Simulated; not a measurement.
# Na2S2O2, r2SCAN: a self-consistent calculation at fixed positions

Program: an electronic-structure code (development build), plane waves with its own PAW datasets. The cell is a known structure type with other elements put in, then strained and with its atoms displaced. It was generated, and needn't be a real material.

## Input

Lengths are in Å, energies in eV and positions fractional. Keys for the starting density, mixing and convergence are left out.

```yaml
crystal:
  lattice:
    - [3.800169, 0.000361, -0.003208]
    - [0.000361, 3.808301, 0.005099]
    - [-0.005601, 0.008902, 6.630638]
  atoms:
    - { symbol: Na, position: [0.241485, 0.274999, 0.2226] }
    - { symbol: Na, position: [0.733243, 0.751571, 0.777837] }
    - { symbol: S, position: [0.243876, 0.262331, 0.62337] }
    - { symbol: S, position: [0.768967, 0.746571, 0.326049] }
    - { symbol: O, position: [0.799548, 0.290486, 0.98409] }
    - { symbol: O, position: [0.271678, 0.736094, 0.988356] }
kpoints:
  mp_grid: { grid: [5, 5, 3], shift: [0.0, 0.0, 0.0] }
magnetization:
  spin_polarized: false
scf:
  occupations: { method: fermi_dirac, width: 0.1229 }
  lower_state_search: "off"
hamiltonian:
  pseudopotentials: { kind: paw }
  xc: r2scan
basis:
  ecutwfc: 500
```

## Result

- Free energy: -5918.4197 eV per cell, -986.4033 eV per atom (its zero depends on the PAW datasets)
- Energy extrapolated to zero smearing: -5918.2348 eV per cell
- Valence electrons: 42
- k-points at the start of the run: 38
- Spin: not polarised

Electrons near each atom are the smooth valence density's integral over a sphere (radii in Å: Na 1.40, S 1.32, O 0.95). The spheres may overlap, only waves up to 11 Å⁻¹ are summed, and the values aren't ionic charges.

| Atom | Electrons |
|---|---|
| Na 1 | 8.49 |
| Na 2 | 8.47 |
| S 3 | 4.87 |
| S 4 | 4.85 |
| O 5 | 5.27 |
| O 6 | 5.27 |

Long-wave Fourier components of the smooth valence density, as its integral over the cell times exp(-iG·r), in electrons:

| h k l | d, Å | Re | Im |
|---|---|---|---|
| 0 0 1 | 6.631 | 8.31 | 0.04 |
| 0 1 0 | 3.808 | -3.11 | 0.21 |
| 1 0 0 | 3.800 | 1.03 | -0.28 |
| 0 0 2 | 3.315 | -5.46 | 1.14 |
| 0 1 1 | 3.306 | -10.4 | 1.81 |
| 1 0 -1 | 3.300 | 9.59 | 1.83 |
| 0 1 -1 | 3.299 | 7.29 | 0.04 |
| 1 0 1 | 3.295 | -8.61 | -0.67 |
| 1 1 0 | 2.690 | -9.15 | -2.05 |
| 1 -1 0 | 2.690 | 8.52 | 3.14 |
| 0 1 2 | 2.504 | -7.46 | -0.76 |
| 1 0 -2 | 2.500 | 8.22 | -1.05 |
| 0 1 -2 | 2.497 | 6.70 | -1.16 |
| 1 0 2 | 2.496 | -6.63 | -1.29 |

This state isn't known to be the ground state.
